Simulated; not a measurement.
# CsSmS2, r2SCAN: a self-consistent calculation at fixed positions

Program: an electronic-structure code (development build), plane waves with its own PAW datasets. The cell is a known structure type with other elements put in, at an estimated volume. It was generated, and needn't be a real material.

## Input

Lengths are in Å, energies in eV and positions fractional. Keys for the starting density, mixing and convergence are left out.

```yaml
crystal:
  lattice:
    - [2.128544, 3.686744, 0.0]
    - [-2.128544, 3.686744, 0.0]
    - [0.0, -2.457829, 7.543527]
  atoms:
    - { symbol: Cs, position: [0.0, 0.0, 0.0] }
    - { symbol: Sm, position: [0.5, 0.5, 0.5] }
    - { symbol: S, position: [0.2352, 0.2352, 0.7056] }
    - { symbol: S, position: [0.7648, 0.7648, 0.2944] }
kpoints:
  mp_grid: { grid: [5, 5, 3], shift: [0.0, 0.0, 0.0] }
magnetization:
  spin_polarized: false
scf:
  occupations: { method: fermi_dirac }
  lower_state_search: standard
hamiltonian:
  pseudopotentials: { kind: paw }
  xc: r2scan
basis:
  ecutwfc: 500
```

## Result

- Free energy: -15758.3990 eV per cell, -3939.5998 eV per atom (its zero depends on the PAW datasets)
- Energy extrapolated to zero smearing: -15758.2846 eV per cell
- Valence electrons: 37
- k-points at the start of the run: 24
- Spin: not polarised

Electrons near each atom are the smooth valence density's integral over a sphere (radii in Å: Cs 1.40, Sm 1.40, S 1.32). The spheres may overlap, only waves up to 11 Å⁻¹ are summed, and the values aren't ionic charges.

| Atom | Electrons |
|---|---|
| Cs 1 | 6.74 |
| Sm 2 | 13.51 |
| S 3 | 5.35 |
| S 4 | 5.35 |

Long-wave Fourier components of the smooth valence density, as its integral over the cell times exp(-iG·r), in electrons:

| h k l | d, Å | Re | Im |
|---|---|---|---|
| 0 0 1 | 7.543 | -9.71 | 0.00 |
| 0 0 2 | 3.772 | 8.44 | 0.00 |
| 1 1 -1 | 3.639 | -5.23 | 0.00 |
| 0 1 0 | 3.639 | -5.23 | 0.00 |
| 1 0 0 | 3.639 | -5.23 | 0.00 |
| 0 1 -1 | 3.505 | 7.06 | 0.00 |
| 1 1 0 | 3.505 | 7.04 | 0.00 |
| 1 0 -1 | 3.505 | 7.06 | 0.00 |
| 0 1 1 | 3.089 | 17.3 | 0.00 |
| 1 0 1 | 3.089 | 17.3 | 0.00 |
| 1 1 -2 | 3.089 | 17.3 | 0.00 |
| 0 1 -2 | 2.858 | -3.33 | 0.00 |
| 1 1 1 | 2.858 | -3.31 | 0.00 |
| 1 0 -2 | 2.858 | -3.33 | 0.00 |

This state isn't known to be the ground state.
